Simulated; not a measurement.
# Fe2Ir2, r2SCAN: a self-consistent calculation at fixed positions

Program: an electronic-structure code (development build), plane waves with its own PAW datasets. The cell is a known structure type with other elements put in, then strained and with its atoms displaced. It was generated, and needn't be a real material.

## Input

Lengths are in Å, energies in eV and positions fractional. Keys for the starting density, mixing and convergence are left out.

```yaml
crystal:
  lattice:
    - [3.770272, 0.016798, -0.008446]
    - [0.016798, 3.746757, 0.014954]
    - [-0.007982, 0.014132, 3.555992]
  atoms:
    - { symbol: Fe, position: [0.999891, 0.489134, 0.472926] }
    - { symbol: Fe, position: [0.476905, 0.994112, 0.500243] }
    - { symbol: Ir, position: [0.000142, 0.998572, 0.999057] }
    - { symbol: Ir, position: [0.489341, 0.500645, 0.001554] }
kpoints:
  mp_grid: { grid: [5, 5, 5], shift: [0.5, 0.5, 0.0] }
magnetization:
  spin_polarized: false
scf:
  occupations: { method: fermi_dirac }
  lower_state_search: "off"
hamiltonian:
  pseudopotentials: { kind: paw }
  xc: r2scan
basis:
  ecutwfc: 500
```

## Result

- Free energy: -32867.9659 eV per cell, -8216.9915 eV per atom (its zero depends on the PAW datasets)
- Energy extrapolated to zero smearing: -32867.8804 eV per cell
- Valence electrons: 66
- k-points at the start of the run: 63
- Spin: not polarised

Electrons near each atom are the smooth valence density's integral over a sphere (radii in Å: Fe 1.40, Ir 1.40). The spheres may overlap, only waves up to 11 Å⁻¹ are summed, and the values aren't ionic charges.

| Atom | Electrons |
|---|---|
| Fe 1 | 16.19 |
| Fe 2 | 16.17 |
| Ir 3 | 16.29 |
| Ir 4 | 16.29 |

Long-wave Fourier components of the smooth valence density, as its integral over the cell times exp(-iG·r), in electrons:

| h k l | d, Å | Re | Im |
|---|---|---|---|
| 1 0 0 | 3.770 | 0.16 | -2.67 |
| 0 1 0 | 3.747 | 0.02 | -0.25 |
| 0 0 1 | 3.556 | -1.86 | -2.15 |
| 1 1 0 | 2.670 | -3.58 | -2.05 |
| 1 -1 0 | 2.646 | -3.76 | 0.10 |
| 1 0 -1 | 2.593 | 0.06 | 2.59 |
| 0 1 1 | 2.590 | -0.29 | 2.35 |
| 1 0 1 | 2.581 | 0.06 | -0.72 |
| 0 1 -1 | 2.569 | -0.05 | -1.48 |
| 1 1 1 | 2.137 | 30.1 | 4.13 |
| 1 1 -1 | 2.132 | 30.2 | 1.20 |
| 1 -1 -1 | 2.132 | 30.0 | -0.71 |
| 1 -1 1 | 2.114 | 29.9 | 2.19 |
| 2 0 0 | 1.885 | 25.5 | 2.93 |

This state isn't known to be the ground state.
